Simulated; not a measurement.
# MgCl2O2H4, r2SCAN: a self-consistent calculation at fixed positions

Program: an electronic-structure code (development build), plane waves with its own PAW datasets. The cell matches entry 2102790 of the Crystallography Open Database, at 0.985 times its volume per atom.

## Input

Lengths are in Å, energies in eV and positions fractional. Keys for the starting density, mixing and convergence are left out.

```yaml
crystal:
  lattice:
    - [3.69475, 4.264638, 0.0]
    - [3.69475, -4.264638, 0.0]
    - [0.541824, 0.0, -3.591128]
  atoms:
    - { symbol: Mg, position: [0.0, 0.0, 0.0] }
    - { symbol: Cl, position: [0.23723, 0.23723, 0.4412] }
    - { symbol: Cl, position: [0.76277, 0.76277, 0.5588] }
    - { symbol: O, position: [0.2342, 0.7658, 0.0] }
    - { symbol: O, position: [0.7658, 0.2342, 0.0] }
    - { symbol: H, position: [0.40955, 0.80195, 0.977] }
    - { symbol: H, position: [0.19805, 0.59045, 0.023] }
    - { symbol: H, position: [0.59045, 0.19805, 0.023] }
    - { symbol: H, position: [0.80195, 0.40955, 0.977] }
kpoints:
  mp_grid: { grid: [3, 3, 5], shift: [0.0, 0.0, 0.0] }
magnetization:
  spin_polarized: false
scf:
  occupations: { method: fermi_dirac }
  lower_state_search: "off"
hamiltonian:
  pseudopotentials: { kind: paw }
  xc: r2scan
basis:
  ecutwfc: 500
```

## Result

- Free energy: -5301.9889 eV per cell, -589.1099 eV per atom (its zero depends on the PAW datasets)
- Energy extrapolated to zero smearing: -5301.9889 eV per cell
- Valence electrons: 40
- k-points at the start of the run: 16
- Spin: not polarised

Electrons near each atom are the smooth valence density's integral over a sphere (radii in Å: Mg 1.40, Cl 1.28, O 0.95, H 0.66). The spheres may overlap, only waves up to 11 Å⁻¹ are summed, and the values aren't ionic charges.

| Atom | Electrons |
|---|---|
| Mg 1 | 9.33 |
| Cl 2 | 6.28 |
| Cl 3 | 6.28 |
| O 4 | 6.04 |
| O 5 | 6.04 |
| H 6 | 1.02 |
| H 7 | 1.02 |
| H 8 | 1.02 |
| H 9 | 1.02 |

Long-wave Fourier components of the smooth valence density, as its integral over the cell times exp(-iG·r), in electrons:

| h k l | d, Å | Re | Im |
|---|---|---|---|
| 0 1 0 | 5.549 | 9.89 | 0.00 |
| 1 0 0 | 5.549 | 9.89 | 0.00 |
| 1 -1 0 | 4.265 | 5.72 | 0.00 |
| 1 1 0 | 3.653 | 9.58 | 0.00 |
| 0 0 1 | 3.591 | 11.3 | 0.00 |
| 0 1 1 | 3.184 | 4.20 | 0.00 |
| 1 0 1 | 3.184 | 4.20 | 0.00 |
| 0 1 -1 | 2.870 | 9.28 | 0.00 |
| 1 0 -1 | 2.870 | 9.28 | 0.00 |
| 1 1 1 | 2.776 | 21.6 | 0.00 |
| 0 2 0 | 2.775 | -8.29 | 0.00 |
| 2 0 0 | 2.775 | -8.29 | 0.00 |
| 1 -1 1 | 2.747 | -8.59 | 0.00 |
| 1 -1 -1 | 2.747 | -8.59 | 0.00 |

This state isn't known to be the ground state.
